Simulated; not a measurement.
# ErCo2Si2, r2SCAN +U: a self-consistent calculation at fixed positions

Program: an electronic-structure code (development build), plane waves with its own PAW datasets. The cell matches entry 2207083 of the Crystallography Open Database, at 0.971 times its volume per atom.

## Input

Lengths are in Å, energies in eV and positions fractional. Keys for the starting density, mixing and convergence are left out.

```yaml
crystal:
  lattice:
    - [-1.91777052, 1.91777052, 4.80383199]
    - [1.91777052, -1.91777052, 4.80383199]
    - [1.91777052, 1.91777052, -4.80383199]
  atoms:
    - { symbol: Er, position: [0.0, 0.0, 0.0] }
    - { symbol: Co, position: [0.75, 0.25, 0.5] }
    - { symbol: Co, position: [0.25, 0.75, 0.5] }
    - { symbol: Si, position: [0.3745, 0.3745, 0.0] }
    - { symbol: Si, position: [0.6255, 0.6255, 0.0] }
kpoints:
  mp_grid: { grid: [5, 5, 7], shift: [0.0, 0.0, 0.0] }
magnetization:
  spin_polarized: true
scf:
  occupations: { method: fermi_dirac }
hamiltonian:
  pseudopotentials: { kind: paw }
  xc: r2scan
  hubbard:
    projectors: all-electron-ortho-atomic
    sites:
      - { species: Co, l: d, u_eff: 3.48 }
      - { species: Er, l: f, u_eff: 3.02 }
basis:
  ecutwfc: 500
```

## Result

- Free energy: -23640.3656 eV per cell, -4728.0731 eV per atom (its zero depends on the PAW datasets)
- Energy extrapolated to zero smearing: -23640.3441 eV per cell
- Valence electrons: 64
- k-points at the start of the run: 88 (the crystal's symmetry wasn't imposed)
- Spin: collinear
- Total spin moment of the cell: about 3.0 μB

Electrons near each atom are the smooth valence density's integral over a sphere (radii in Å: Er 1.40, Co 1.39, Si 1.40). The spheres may overlap, only waves up to 11 Å⁻¹ are summed, and the values aren't ionic charges. The spin moments are the program's own, from other spheres that don't overlap.

| Atom | Electrons | Spin moment, μB |
|---|---|---|
| Er 1 | 19.99 | 3.03 |
| Co 2 | 17.22 | 1.59 |
| Co 3 | 17.22 | -1.61 |
| Si 4 | 3.99 | -0.01 |
| Si 5 | 3.99 | -0.01 |

Long-wave Fourier components of the smooth valence density, as its integral over the cell times exp(-iG·r), in electrons:

| h k l | d, Å | Re | Im |
|---|---|---|---|
| 1 1 -1 | 4.804 | -11.8 | 0.00 |
| 0 1 0 | 3.562 | 13.6 | 0.00 |
| 0 1 -1 | 3.562 | 13.6 | 0.00 |
| 1 0 0 | 3.562 | 13.6 | 0.00 |
| 1 0 -1 | 3.562 | 13.6 | 0.00 |
| 0 0 1 | 2.712 | -9.00 | 0.00 |
| 1 -1 0 | 2.712 | -8.99 | 0.00 |
| 1 2 -2 | 2.458 | 13.1 | 0.00 |
| 1 2 -1 | 2.458 | 13.1 | 0.00 |
| 2 1 -1 | 2.458 | 13.1 | 0.00 |
| 2 1 -2 | 2.458 | 13.1 | 0.00 |
| 2 2 -2 | 2.402 | 33.2 | 0.00 |
| 0 2 -1 | 2.362 | 33.6 | 0.00 |
| 1 1 0 | 2.362 | 33.6 | 0.00 |

This state isn't known to be the ground state. An open f shell has many self-consistent states, and a run often ends in a higher one.
